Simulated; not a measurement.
# La3Cd3Zr3In, a composed functional: a self-consistent calculation at fixed positions

Program: an electronic-structure code (development build), plane waves with its own PAW datasets. The cell is a stack of two films. It was generated, and needn't be a real material.

## Input

Lengths are in Å, energies in eV and positions fractional. Keys for the starting density, mixing and convergence are left out.

```yaml
crystal:
  lattice:
    - [4.127893, -0.065979, 0.099188]
    - [0.078746, -5.197271, 0.131964]
    - [0.320809, -0.357621, 14.311909]
  atoms:
    - { symbol: La, position: [0.407426, 0.093362, 0.103643] }
    - { symbol: La, position: [0.434337, 0.584572, 0.317803] }
    - { symbol: La, position: [0.425509, 0.093916, 0.525184] }
    - { symbol: Cd, position: [0.914114, 0.588082, 0.104179] }
    - { symbol: Cd, position: [0.91833, 0.101084, 0.322789] }
    - { symbol: Cd, position: [0.914142, 0.597624, 0.528088] }
    - { symbol: Zr, position: [0.556183, 0.687878, 0.875505] }
    - { symbol: Zr, position: [0.034666, 0.184869, 0.876982] }
    - { symbol: Zr, position: [0.563678, 0.18123, 0.719689] }
    - { symbol: In, position: [0.042597, 0.690233, 0.717647] }
kpoints:
  mp_grid: { grid: [5, 4, 2], shift: [0.5, 0.5, 0.5] }
magnetization:
  spin_polarized: false
scf:
  occupations: { method: fermi_dirac, width: 0.0307 }
  lower_state_search: "off"
hamiltonian:
  pseudopotentials: { kind: paw }
  xc:
    exchange: { pbe: { weight: 1.0, kappa: 0.781, mu: 0.1247 } }
    correlation: pbesol
basis:
  ecutwfc: 420
```

## Result

- Free energy: -60955.7103 eV per cell, -6095.5710 eV per atom (its zero depends on the PAW datasets)
- Energy extrapolated to zero smearing: -60955.6900 eV per cell
- Valence electrons: 142
- k-points at the start of the run: 20
- Spin: not polarised

Electrons near each atom are the smooth valence density's integral over a sphere (radii in Å: La 1.40, Cd 1.40, Zr 1.40, In 1.40). The spheres may overlap, only waves up to 11 Å⁻¹ are summed, and the values aren't ionic charges.

| Atom | Electrons |
|---|---|
| La 1 | 8.13 |
| La 2 | 8.15 |
| La 3 | 8.24 |
| Cd 4 | 18.72 |
| Cd 5 | 18.75 |
| Cd 6 | 18.76 |
| Zr 7 | 9.84 |
| Zr 8 | 9.91 |
| Zr 9 | 9.99 |
| In 10 | 11.50 |

Long-wave Fourier components of the smooth valence density, as its integral over the cell times exp(-iG·r), in electrons:

| h k l | d, Å | Re | Im |
|---|---|---|---|
| 0 0 1 | 14.287 | -6.97 | -0.27 |
| 0 0 2 | 7.144 | -4.24 | -1.94 |
| 0 1 0 | 5.191 | -8.74 | 5.78 |
| 0 1 1 | 4.958 | -7.61 | -2.10 |
| 0 1 -1 | 4.803 | 3.11 | 3.68 |
| 0 0 3 | 4.762 | -8.23 | -8.16 |
| 0 1 2 | 4.301 | -0.84 | 26.7 |
| 1 0 0 | 4.123 | 27.4 | 17.4 |
| 0 1 -2 | 4.104 | -26.9 | -8.86 |
| 1 0 1 | 4.010 | 0.20 | -12.5 |
| 1 0 -1 | 3.915 | -10.9 | 5.95 |
| 1 0 2 | 3.643 | 5.03 | -2.53 |
| 0 1 3 | 3.599 | 21.3 | -7.05 |
| 0 0 4 | 3.572 | -9.39 | -30.9 |

This state isn't known to be the ground state.
